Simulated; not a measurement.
# Mg4Sb, a composed functional: a self-consistent calculation at fixed positions

Program: an electronic-structure code (development build), plane waves with its own PAW datasets. The cell is a crystal's, with a point defect. It was generated, and needn't be a real material.

## Input

Lengths are in Å, energies in eV and positions fractional. Keys for the starting density, mixing and convergence are left out.

```yaml
crystal:
  lattice:
    - [4.263658, -0.141147, -0.017297]
    - [-2.254066, 3.759277, 0.017126]
    - [-0.027345, 0.015477, 6.997381]
  atoms:
    - { symbol: Mg, position: [0.265442, 0.688534, 0.5973] }
    - { symbol: Mg, position: [0.677754, 0.367337, 0.401514] }
    - { symbol: Sb, position: [0.398792, 0.737964, 0.231113] }
    - { symbol: Mg, position: [0.611858, 0.315312, 0.780649] }
    - { symbol: Mg, position: [0.985696, 0.025426, 0.975763] }
kpoints:
  mp_grid: { grid: [5, 5, 3], shift: [0.0, 0.0, 0.0] }
magnetization:
  spin_polarized: false
scf:
  occupations: { method: gaussian, width: 0.0342 }
  lower_state_search: "off"
hamiltonian:
  pseudopotentials: { kind: paw }
  xc: { exchange: { pbe: 0.51, rpw86: 0.49 }, correlation: lyp }
basis:
  ecutwfc: 420
```

## Result

- Free energy: -14221.1755 eV per cell, -2844.2351 eV per atom (its zero depends on the PAW datasets)
- Energy extrapolated to zero smearing: -14221.1745 eV per cell
- Valence electrons: 55
- k-points at the start of the run: 38
- Spin: not polarised

Electrons near each atom are the smooth valence density's integral over a sphere (radii in Å: Mg 1.40, Sb 1.40). The spheres may overlap, only waves up to 11 Å⁻¹ are summed, and the values aren't ionic charges.

| Atom | Electrons |
|---|---|
| Mg 1 | 9.21 |
| Mg 2 | 9.24 |
| Sb 3 | 13.42 |
| Mg 4 | 9.15 |
| Mg 5 | 8.97 |

Long-wave Fourier components of the smooth valence density, as its integral over the cell times exp(-iG·r), in electrons:

| h k l | d, Å | Re | Im |
|---|---|---|---|
| 0 0 1 | 6.997 | -2.61 | -2.95 |
| 1 -1 0 | 3.796 | -10.2 | -0.18 |
| 0 1 0 | 3.683 | -4.37 | 3.53 |
| 1 0 0 | 3.584 | -10.6 | -1.19 |
| 0 0 2 | 3.499 | -4.62 | 2.78 |
| 1 -1 -1 | 3.349 | 4.81 | 2.30 |
| 1 -1 1 | 3.324 | 22.7 | 6.22 |
| 0 1 1 | 3.264 | 22.1 | -2.19 |
| 0 1 -1 | 3.253 | 3.63 | -2.66 |
| 1 0 -1 | 3.196 | 10.7 | -3.24 |
| 1 0 1 | 3.184 | 6.11 | 6.04 |
| 1 -1 -2 | 2.584 | -3.01 | -5.32 |
| 1 -1 2 | 2.561 | 21.0 | 5.48 |
| 0 1 2 | 2.542 | 21.4 | -3.02 |

This state isn't known to be the ground state.
